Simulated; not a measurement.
# Se4I4As4, r2SCAN: a self-consistent calculation at fixed positions

Program: an electronic-structure code (development build), plane waves with its own PAW datasets. The cell is strained, with displaced atoms. It was generated, and needn't be a real material.

## Input

Lengths are in Å, energies in eV and positions fractional. Keys for the starting density, mixing and convergence are left out.

```yaml
crystal:
  lattice:
    - [8.670578, -0.001698, -0.002102]
    - [-0.000805, 4.108824, -0.00048]
    - [-0.649489, -0.000991, 9.565245]
  atoms:
    - { symbol: Se, position: [0.094547, 0.029876, 0.222349] }
    - { symbol: Se, position: [0.417704, 0.52196, 0.30844] }
    - { symbol: Se, position: [0.91913, 0.971308, 0.820718] }
    - { symbol: Se, position: [0.62218, 0.381921, 0.698676] }
    - { symbol: I, position: [0.27743, 0.457547, 0.921674] }
    - { symbol: I, position: [0.246114, 0.014725, 0.580987] }
    - { symbol: I, position: [0.735027, 0.487648, 0.054289] }
    - { symbol: I, position: [0.776453, 0.943192, 0.393882] }
    - { symbol: As, position: [0.338113, 0.151169, 0.112274] }
    - { symbol: As, position: [0.165399, 0.603664, 0.344201] }
    - { symbol: As, position: [0.656439, 0.900532, 0.85598] }
    - { symbol: As, position: [0.867664, 0.422393, 0.651985] }
kpoints:
  mp_grid: { grid: [2, 5, 2], shift: [0.0, 0.0, 0.5] }
magnetization:
  spin_polarized: false
scf:
  occupations: { method: fermi_dirac }
  lower_state_search: "off"
hamiltonian:
  pseudopotentials: { kind: paw }
  xc: r2scan
basis:
  ecutwfc: 500
```

## Result

- Free energy: -71481.6761 eV per cell, -5956.8063 eV per atom (its zero depends on the PAW datasets)
- Energy extrapolated to zero smearing: -71481.6716 eV per cell
- Valence electrons: 192
- k-points at the start of the run: 10
- Spin: not polarised

Electrons near each atom are the smooth valence density's integral over a sphere (radii in Å: Se 1.40, I 1.40, As 1.40). The spheres may overlap, only waves up to 11 Å⁻¹ are summed, and the values aren't ionic charges.

| Atom | Electrons |
|---|---|
| Se 1 | 15.25 |
| Se 2 | 15.10 |
| Se 3 | 15.07 |
| Se 4 | 15.24 |
| I 5 | 15.27 |
| I 6 | 15.08 |
| I 7 | 15.11 |
| I 8 | 15.03 |
| As 9 | 14.25 |
| As 10 | 14.29 |
| As 11 | 14.05 |
| As 12 | 13.97 |

Long-wave Fourier components of the smooth valence density, as its integral over the cell times exp(-iG·r), in electrons:

| h k l | d, Å | Re | Im |
|---|---|---|---|
| 0 0 1 | 9.565 | 4.82 | 0.75 |
| 1 0 0 | 8.650 | 1.91 | -0.13 |
| 1 0 -1 | 6.644 | 26.8 | 2.66 |
| 1 0 1 | 6.209 | -45.3 | 2.37 |
| 0 0 2 | 4.782 | -23.2 | 10.7 |
| 2 0 0 | 4.325 | -47.9 | 3.87 |
| 1 0 -2 | 4.311 | -2.94 | -5.17 |
| 0 1 0 | 4.109 | -0.53 | -9.03 |
| 1 0 2 | 4.070 | -11.3 | -1.66 |
| 2 0 -1 | 4.046 | -1.71 | 2.71 |
| 2 0 1 | 3.844 | -4.95 | 0.98 |
| 0 1 -1 | 3.776 | -12.9 | -8.41 |
| 0 1 1 | 3.775 | 3.78 | -5.57 |
| 1 -1 0 | 3.712 | 29.4 | -7.05 |

This state isn't known to be the ground state.
